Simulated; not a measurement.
# Tm2Pt4, PBE: a self-consistent calculation at fixed positions

Program: an electronic-structure code (development build), plane waves with its own PAW datasets. The cell matches entry 2310232 of the Crystallography Open Database, at 1.020 times its volume per atom.

## Input

Lengths are in Å, energies in eV and positions fractional. Keys for the starting density, mixing and convergence are left out.

```yaml
crystal:
  lattice:
    - [0.0, 3.80283448, 3.80283448]
    - [3.80283448, 0.0, 3.80283448]
    - [3.80283448, 3.80283448, 0.0]
  atoms:
    - { symbol: Tm, position: [0.0, 0.0, 0.0], spin: 2.0 }
    - { symbol: Tm, position: [0.25, 0.25, 0.25], spin: -2.0 }
    - { symbol: Pt, position: [0.625, 0.625, 0.625] }
    - { symbol: Pt, position: [0.125, 0.625, 0.625] }
    - { symbol: Pt, position: [0.625, 0.625, 0.125] }
    - { symbol: Pt, position: [0.625, 0.125, 0.625] }
kpoints:
  mp_grid: { grid: [4, 4, 4], shift: [0.0, 0.0, 0.0] }
magnetization:
  spin_polarized: true
scf:
  occupations: { method: fermi_dirac }
hamiltonian:
  pseudopotentials: { kind: paw }
  xc: pbe
basis:
  ecutwfc: 420
```

## Result

- Free energy: -75921.6951 eV per cell, -12653.6159 eV per atom (its zero depends on the PAW datasets)
- Energy extrapolated to zero smearing: -75921.4390 eV per cell
- Valence electrons: 118
- k-points at the start of the run: 36 (the crystal's symmetry wasn't imposed)
- Spin: collinear
- Total spin moment of the cell: about 0.0 μB

Electrons near each atom are the smooth valence density's integral over a sphere (radii in Å: Tm 1.40, Pt 1.40). The spheres may overlap, only waves up to 11 Å⁻¹ are summed, and the values aren't ionic charges. The spin moments are the program's own, from other spheres that don't overlap.

| Atom | Electrons | Spin moment, μB |
|---|---|---|
| Tm 1 | 20.88 | 1.41 |
| Tm 2 | 20.88 | -1.41 |
| Pt 3 | 17.20 | 0.00 |
| Pt 4 | 17.20 | 0.00 |
| Pt 5 | 17.20 | 0.00 |
| Pt 6 | 17.20 | 0.00 |

Long-wave Fourier components of the smooth valence density, as its integral over the cell times exp(-iG·r), in electrons:

| h k l | d, Å | Re | Im |
|---|---|---|---|
| 0 1 0 | 4.391 | -1.18 | 1.18 |
| 1 0 0 | 4.391 | -1.18 | 1.18 |
| 0 0 1 | 4.391 | -1.18 | 1.18 |
| 1 1 1 | 4.391 | -1.18 | -1.18 |
| 1 -1 0 | 2.689 | 29.3 | 0.00 |
| 0 1 -1 | 2.689 | 29.3 | 0.00 |
| 1 0 -1 | 2.689 | 29.3 | 0.00 |
| 1 2 1 | 2.689 | 29.3 | 0.00 |
| 2 1 1 | 2.689 | 29.3 | 0.00 |
| 1 1 2 | 2.689 | 29.3 | 0.00 |
| 0 2 1 | 2.293 | 24.3 | 24.3 |
| 1 2 0 | 2.293 | 24.3 | 24.3 |
| 1 -1 1 | 2.293 | 24.3 | -24.3 |
| 1 -1 -1 | 2.293 | 24.3 | 24.3 |

A later search on this cell and these settings reached a state 1.2 meV per atom lower, so the state above isn't the ground state. An open f shell has many self-consistent states, and a run often ends in a higher one.
